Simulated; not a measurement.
# Sc4Au6Rb4, a composed functional: a self-consistent calculation at fixed positions

Program: an electronic-structure code (development build), plane waves with its own PAW datasets. The cell is a known structure type with other elements put in, at an estimated volume. It was generated, and needn't be a real material.

## Input

Lengths are in Å, energies in eV and positions fractional. Keys for the starting density, mixing and convergence are left out.

```yaml
crystal:
  lattice:
    - [5.025459, 0.0, 0.0]
    - [-2.51273, 4.35218, 0.0]
    - [-2.51273, 1.450727, 16.475411]
  atoms:
    - { symbol: Sc, position: [0.42303, 0.57697, 0.26909] }
    - { symbol: Sc, position: [0.57697, 0.42303, 0.73091] }
    - { symbol: Sc, position: [0.5, 0.5, 0.5] }
    - { symbol: Sc, position: [0.0, 0.0, 0.0] }
    - { symbol: Au, position: [0.06424, 0.93576, 0.19272] }
    - { symbol: Au, position: [0.93576, 0.06424, 0.80728] }
    - { symbol: Au, position: [0.20272, 0.79728, 0.60816] }
    - { symbol: Au, position: [0.79728, 0.20272, 0.39184] }
    - { symbol: Au, position: [0.35619, 0.64381, 0.06857] }
    - { symbol: Au, position: [0.64381, 0.35619, 0.93143] }
    - { symbol: Rb, position: [0.12563, 0.87437, 0.37689] }
    - { symbol: Rb, position: [0.87437, 0.12563, 0.62311] }
    - { symbol: Rb, position: [0.29116, 0.70884, 0.87348] }
    - { symbol: Rb, position: [0.70884, 0.29116, 0.12652] }
kpoints:
  mp_grid: { grid: [4, 4, 2], shift: [0.0, 0.0, 0.0] }
magnetization:
  spin_polarized: false
scf:
  occupations: { method: cold, width: 0.1043 }
  lower_state_search: "off"
hamiltonian:
  pseudopotentials: { kind: paw }
  xc: { exchange: r2scan, correlation: pbe }
basis:
  ecutwfc: 500
```

## Result

- Free energy: -100636.9421 eV per cell, -7188.3530 eV per atom (its zero depends on the PAW datasets)
- Energy extrapolated to zero smearing: -100636.9370 eV per cell
- Valence electrons: 194
- k-points at the start of the run: 14
- Spin: not polarised

Electrons near each atom are the smooth valence density's integral over a sphere (radii in Å: Sc 1.40, Au 1.40, Rb 1.40). The spheres may overlap, only waves up to 11 Å⁻¹ are summed, and the values aren't ionic charges.

| Atom | Electrons |
|---|---|
| Sc 1 | 9.20 |
| Sc 2 | 9.20 |
| Sc 3 | 9.17 |
| Sc 4 | 9.27 |
| Au 5 | 17.85 |
| Au 6 | 17.85 |
| Au 7 | 17.83 |
| Au 8 | 17.83 |
| Au 9 | 17.85 |
| Au 10 | 17.85 |
| Rb 11 | 7.66 |
| Rb 12 | 7.66 |
| Rb 13 | 7.63 |
| Rb 14 | 7.63 |

Long-wave Fourier components of the smooth valence density, as its integral over the cell times exp(-iG·r), in electrons:

| h k l | d, Å | Re | Im |
|---|---|---|---|
| 0 0 1 | 16.475 | 15.2 | 0.00 |
| 0 0 2 | 8.238 | 4.55 | 0.00 |
| 0 0 3 | 5.492 | 0.59 | 0.00 |
| 0 1 0 | 4.335 | 8.98 | 0.00 |
| 1 -1 -1 | 4.335 | 8.98 | 0.00 |
| 1 0 0 | 4.335 | 8.98 | 0.00 |
| 0 1 1 | 4.286 | 3.32 | 0.00 |
| 1 -1 0 | 4.286 | 3.32 | 0.00 |
| 1 0 -1 | 4.286 | 3.32 | 0.00 |
| 0 0 4 | 4.119 | -21.0 | 0.00 |
| 1 -1 -2 | 4.105 | -11.9 | 0.00 |
| 0 1 -1 | 4.105 | -11.9 | 0.00 |
| 1 0 1 | 4.105 | -11.9 | 0.00 |
| 0 1 2 | 3.983 | 14.7 | 0.00 |

This state isn't known to be the ground state.
